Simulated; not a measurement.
# Mn2O4Ag2, PBE with spin-orbit coupling: a self-consistent calculation at fixed positions

Program: an electronic-structure code (development build), plane waves with its own PAW datasets. The cell is a known structure type with other elements put in, at an estimated volume. It was generated, and needn't be a real material.

## Input

Lengths are in Å, energies in eV and positions fractional. Keys for the starting density, mixing and convergence are left out.

```yaml
crystal:
  lattice:
    - [3.05225608, 0.0, 0.0]
    - [-3.0522571, 5.28667254, 0.0]
    - [0.0, -1.76222012, 6.30901928]
  atoms:
    - { symbol: Mn, position: [0.5, 0.0, 0.5], spin: 4.5, spin_axis: [0.0, -0.26902, 0.96313] }
    - { symbol: Mn, position: [0.5, 0.5, 0.5], spin: -4.5, spin_axis: [0.0, -0.26902, 0.96313] }
    - { symbol: O, position: [0.1119, 0.1119, 0.3357] }
    - { symbol: O, position: [0.1119, 0.6119, 0.3357] }
    - { symbol: O, position: [0.8881, 0.3881, 0.6643] }
    - { symbol: O, position: [0.8881, 0.8881, 0.6643] }
    - { symbol: Ag, position: [0.0, 0.0, 0.0] }
    - { symbol: Ag, position: [0.0, 0.5, 0.0] }
kpoints:
  mp_grid: { grid: [7, 4, 3], shift: [0.0, 0.5, 0.0] }
magnetization:
  noncollinear: true
  spin_orbit: true
scf:
  occupations: { method: fermi_dirac, width: 0.0382 }
hamiltonian:
  pseudopotentials: { kind: paw_fr }
  xc: pbe
basis:
  ecutwfc: 420
```

## Result

- Free energy: -25252.2747 eV per cell, -3156.5343 eV per atom (its zero depends on the PAW datasets)
- Energy extrapolated to zero smearing: -25252.2655 eV per cell
- Valence electrons: 92
- k-points at the start of the run: 42
- Spin: spinor wavefunctions
- Total spin moment of the cell: about (0.0, 0.0, 0.0) μB

Electrons near each atom are the smooth valence density's integral over a sphere (radii in Å: Mn 1.40, O 0.95, Ag 1.40). The spheres may overlap, only waves up to 11 Å⁻¹ are summed, and the values aren't ionic charges. The spin moments are the program's own, under a smooth weight round each atom that overlaps its neighbours', so an atom can show some of a neighbour's spin and they needn't add up to the total.

| Atom | Electrons | Spin moment (x, y, z), μB |
|---|---|---|
| Mn 1 | 14.75 | 0.00, -3.02, 1.36 |
| Mn 2 | 14.75 | 0.00, 3.02, -1.36 |
| O 3 | 5.66 | 0.00, -0.13, 0.06 |
| O 4 | 5.66 | 0.00, 0.13, -0.06 |
| O 5 | 5.66 | 0.00, 0.13, -0.06 |
| O 6 | 5.66 | 0.00, -0.13, 0.06 |
| Ag 7 | 18.06 | 0.00, 0.00, 0.00 |
| Ag 8 | 18.06 | 0.00, 0.00, 0.00 |

Long-wave Fourier components of the smooth valence density, as its integral over the cell times exp(-iG·r), in electrons:

| h k l | d, Å | Re | Im |
|---|---|---|---|
| 0 0 1 | 6.309 | -4.31 | 0.00 |
| 0 0 2 | 3.155 | 38.6 | 0.00 |
| 0 2 -1 | 2.618 | 16.0 | 0.00 |
| 1 0 0 | 2.618 | 16.0 | 0.00 |
| 1 -2 0 | 2.618 | 16.0 | 0.00 |
| 0 2 0 | 2.546 | 43.0 | 0.00 |
| 1 0 -1 | 2.546 | 43.0 | 0.00 |
| 1 -2 1 | 2.546 | 43.0 | 0.00 |
| 0 2 -2 | 2.308 | 23.6 | 0.00 |
| 1 0 1 | 2.308 | 23.6 | 0.00 |
| 1 -2 -1 | 2.308 | 23.6 | 0.00 |
| 0 2 1 | 2.167 | -10.0 | 0.00 |
| 1 0 -2 | 2.167 | -9.97 | 0.00 |
| 1 -2 2 | 2.167 | -9.96 | 0.00 |

This state isn't known to be the ground state.
